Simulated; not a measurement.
# SrHg, RPBE: a self-consistent calculation at fixed positions

Program: an electronic-structure code (development build), plane waves with its own PAW datasets. The cell is a slab in vacuum. It was generated, and needn't be a real material.

## Input

Lengths are in Å, energies in eV and positions fractional. Keys for the starting density, mixing and convergence are left out.

```yaml
crystal:
  lattice:
    - [3.771146, 0.0, 0.0]
    - [0.154132, 3.785917, 0.0]
    - [0.0, 0.0, 19.03227943]
  atoms:
    - { symbol: Sr, position: [0.491366, 0.530776, 0.44660967] }
    - { symbol: Hg, position: [0.975306, 0.995389, 0.55339033] }
kpoints:
  mp_grid: { grid: [5, 5, 1], shift: [0.5, 0.0, 0.0] }
magnetization:
  spin_polarized: false
scf:
  occupations: { method: gaussian, width: 0.013 }
  lower_state_search: "off"
hamiltonian:
  pseudopotentials: { kind: paw }
  xc: rpbe
efield:
  axis: 3
  dipole_correction: true
basis:
  ecutwfc: 420
```

## Result

- Free energy: -17378.9069 eV per cell, -8689.4535 eV per atom (its zero depends on the PAW datasets)
- Energy extrapolated to zero smearing: -17378.9069 eV per cell
- Valence electrons: 30
- k-points at the start of the run: 13
- Spin: not polarised

Electrons near each atom are the smooth valence density's integral over a sphere (radii in Å: Sr 1.40, Hg 1.40). The spheres may overlap, only waves up to 11 Å⁻¹ are summed, and the values aren't ionic charges.

| Atom | Electrons |
|---|---|
| Sr 1 | 8.02 |
| Hg 2 | 18.53 |

Long-wave Fourier components of the smooth valence density, as its integral over the cell times exp(-iG·r), in electrons:

| h k l | d, Å | Re | Im |
|---|---|---|---|
| 0 0 1 | 19.032 | -27.8 | 3.31 |
| 0 0 2 | 9.516 | 22.0 | -6.24 |
| 0 0 3 | 6.344 | -13.9 | 8.32 |
| 0 0 4 | 4.758 | 5.38 | -9.21 |
| 0 0 5 | 3.807 | 2.12 | 8.83 |
| 0 1 0 | 3.786 | 9.09 | 1.52 |
| 1 0 0 | 3.768 | 8.83 | 1.96 |
| 0 1 1 | 3.713 | -8.31 | 5.10 |
| 0 1 -1 | 3.713 | -8.69 | -7.94 |
| 1 0 1 | 3.696 | -9.10 | 4.65 |
| 1 0 -1 | 3.696 | -7.42 | -8.32 |
| 0 1 2 | 3.518 | 6.51 | -10.8 |
| 0 1 -2 | 3.518 | 7.22 | 13.0 |
| 1 0 2 | 3.503 | 8.19 | -10.4 |

This state isn't known to be the ground state.
